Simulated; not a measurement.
# O6NdNbBa2, a composed functional: a self-consistent calculation at fixed positions

Program: an electronic-structure code (development build), plane waves with its own PAW datasets. The cell is a slab in vacuum. It was generated, and needn't be a real material.

## Input

Lengths are in Å, energies in eV and positions fractional. Keys for the starting density, mixing and convergence are left out.

```yaml
crystal:
  lattice:
    - [6.293259, 0.0, 0.0]
    - [-0.049785, -6.137236, 0.0]
    - [0.0, 0.0, 19.60732017]
  atoms:
    - { symbol: O, position: [0.861534, 0.831317, 0.54253956] }
    - { symbol: O, position: [0.628742, 0.649727, 0.45139762] }
    - { symbol: O, position: [0.372099, 0.431439, 0.56648844] }
    - { symbol: O, position: [0.125635, 0.087116, 0.43351156] }
    - { symbol: Nd, position: [0.366399, 0.34881, 0.44719391] }
    - { symbol: O, position: [0.684123, 0.09148, 0.45326999] }
    - { symbol: O, position: [0.063216, 0.626447, 0.43421909] }
    - { symbol: Nb, position: [0.857456, 0.873876, 0.44000768] }
    - { symbol: Ba, position: [0.424295, 0.860186, 0.55063298] }
    - { symbol: Ba, position: [0.86705, 0.378297, 0.54388998] }
kpoints:
  mp_grid: { grid: [3, 3, 1], shift: [0.5, 0.0, 0.0] }
magnetization:
  spin_polarized: false
scf:
  occupations: { method: fermi_dirac }
  lower_state_search: "off"
hamiltonian:
  pseudopotentials: { kind: paw }
  xc: { exchange: b88, correlation: pbe }
efield:
  axis: 3
  dipole_correction: true
  amplitude: -0.125
basis:
  ecutwfc: 420
```

## Result

- Free energy: -27290.8287 eV per cell, -2729.0829 eV per atom (its zero depends on the PAW datasets)
- Energy extrapolated to zero smearing: -27290.5031 eV per cell
- Valence electrons: 83
- k-points at the start of the run: 5
- Spin: not polarised

Electrons near each atom are the smooth valence density's integral over a sphere (radii in Å: O 0.95, Nd 1.40, Nb 1.40, Ba 1.40). The spheres may overlap, only waves up to 11 Å⁻¹ are summed, and the values aren't ionic charges.

| Atom | Electrons |
|---|---|
| O 1 | 5.60 |
| O 2 | 5.66 |
| O 3 | 5.51 |
| O 4 | 5.61 |
| Nd 5 | 11.54 |
| O 6 | 5.83 |
| O 7 | 5.60 |
| Nb 8 | 12.12 |
| Ba 9 | 7.36 |
| Ba 10 | 7.33 |

Long-wave Fourier components of the smooth valence density, as its integral over the cell times exp(-iG·r), in electrons:

| h k l | d, Å | Re | Im |
|---|---|---|---|
| 0 0 1 | 19.607 | -77.0 | -7.87 |
| 0 0 2 | 9.804 | 60.5 | 14.2 |
| 0 0 3 | 6.536 | -37.5 | -17.9 |
| 1 0 0 | 6.293 | 0.40 | 5.21 |
| 0 1 0 | 6.137 | -0.03 | 4.38 |
| 1 0 1 | 5.992 | 0.44 | -8.76 |
| 1 0 -1 | 5.992 | -0.86 | -2.00 |
| 0 1 1 | 5.857 | 0.02 | -6.86 |
| 0 1 -1 | 5.857 | -0.15 | -1.35 |
| 1 0 2 | 5.296 | -1.50 | 11.4 |
| 1 0 -2 | 5.296 | 0.88 | 0.12 |
| 0 1 2 | 5.202 | 0.30 | 8.19 |
| 0 1 -2 | 5.202 | 0.31 | -1.50 |
| 0 0 4 | 4.902 | 13.0 | 18.6 |

This state isn't known to be the ground state.
